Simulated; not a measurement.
# Ca4Mg8, PBE: a self-consistent calculation at fixed positions

Program: an electronic-structure code (development build), plane waves with its own PAW datasets. The cell is a crystal's, with a point defect. It was generated, and needn't be a real material.

## Input

Lengths are in Å, energies in eV and positions fractional. Keys for the starting density, mixing and convergence are left out.

```yaml
crystal:
  lattice:
    - [3.090738, 5.331205, -0.014641]
    - [-3.101849, 5.33762, -0.00211]
    - [-0.020329, -0.015689, 10.108302]
  atoms:
    - { symbol: Ca, position: [0.335924, 0.346616, 0.045059] }
    - { symbol: Ca, position: [0.685867, 0.631655, 0.577688] }
    - { symbol: Mg, position: [0.368724, 0.300025, 0.430187] }
    - { symbol: Ca, position: [0.674914, 0.657931, 0.940056] }
    - { symbol: Mg, position: [0.012764, 0.006913, 0.015233] }
    - { symbol: Mg, position: [0.995899, 0.986855, 0.485491] }
    - { symbol: Mg, position: [0.810126, 0.822574, 0.266768] }
    - { symbol: Mg, position: [0.135637, 0.676649, 0.740135] }
    - { symbol: Mg, position: [0.338401, 0.825684, 0.243139] }
    - { symbol: Ca, position: [0.15714, 0.15998, 0.759369] }
    - { symbol: Mg, position: [0.823489, 0.335663, 0.252545] }
    - { symbol: Mg, position: [0.63023, 0.179719, 0.753736] }
kpoints:
  mp_grid: { grid: [4, 4, 2], shift: [0.0, 0.5, 0.5] }
magnetization:
  spin_polarized: false
scf:
  occupations: { method: fermi_dirac }
  lower_state_search: "off"
hamiltonian:
  pseudopotentials: { kind: paw }
  xc: pbe
basis:
  ecutwfc: 420
```

## Result

- Free energy: -22657.7786 eV per cell, -1888.1482 eV per atom (its zero depends on the PAW datasets)
- Energy extrapolated to zero smearing: -22657.6456 eV per cell
- Valence electrons: 120
- k-points at the start of the run: 16
- Spin: not polarised

Electrons near each atom are the smooth valence density's integral over a sphere (radii in Å: Ca 1.40, Mg 1.40). The spheres may overlap, only waves up to 11 Å⁻¹ are summed, and the values aren't ionic charges.

| Atom | Electrons |
|---|---|
| Ca 1 | 8.38 |
| Ca 2 | 8.37 |
| Mg 3 | 8.70 |
| Ca 4 | 8.40 |
| Mg 5 | 8.91 |
| Mg 6 | 8.87 |
| Mg 7 | 8.88 |
| Mg 8 | 8.93 |
| Mg 9 | 8.88 |
| Ca 10 | 8.54 |
| Mg 11 | 8.88 |
| Mg 12 | 8.92 |

Long-wave Fourier components of the smooth valence density, as its integral over the cell times exp(-iG·r), in electrons:

| h k l | d, Å | Re | Im |
|---|---|---|---|
| 0 0 1 | 10.108 | 0.16 | -0.87 |
| 0 1 0 | 5.361 | 7.96 | -0.67 |
| 1 0 0 | 5.351 | 7.40 | 2.38 |
| 1 1 0 | 5.334 | 9.22 | 1.12 |
| 0 0 2 | 5.054 | -11.5 | 2.84 |
| 0 1 1 | 4.740 | 3.56 | -2.66 |
| 1 0 -1 | 4.739 | -4.44 | -3.26 |
| 0 1 -1 | 4.732 | -4.88 | 2.37 |
| 1 1 -1 | 4.724 | 6.70 | -1.85 |
| 1 0 1 | 4.719 | 4.53 | -1.63 |
| 1 1 1 | 4.712 | -5.90 | -5.42 |
| 1 0 -2 | 3.683 | 0.40 | -1.47 |
| 0 1 2 | 3.681 | 3.30 | -1.18 |
| 1 1 -2 | 3.675 | 4.13 | 4.23 |

This state isn't known to be the ground state.
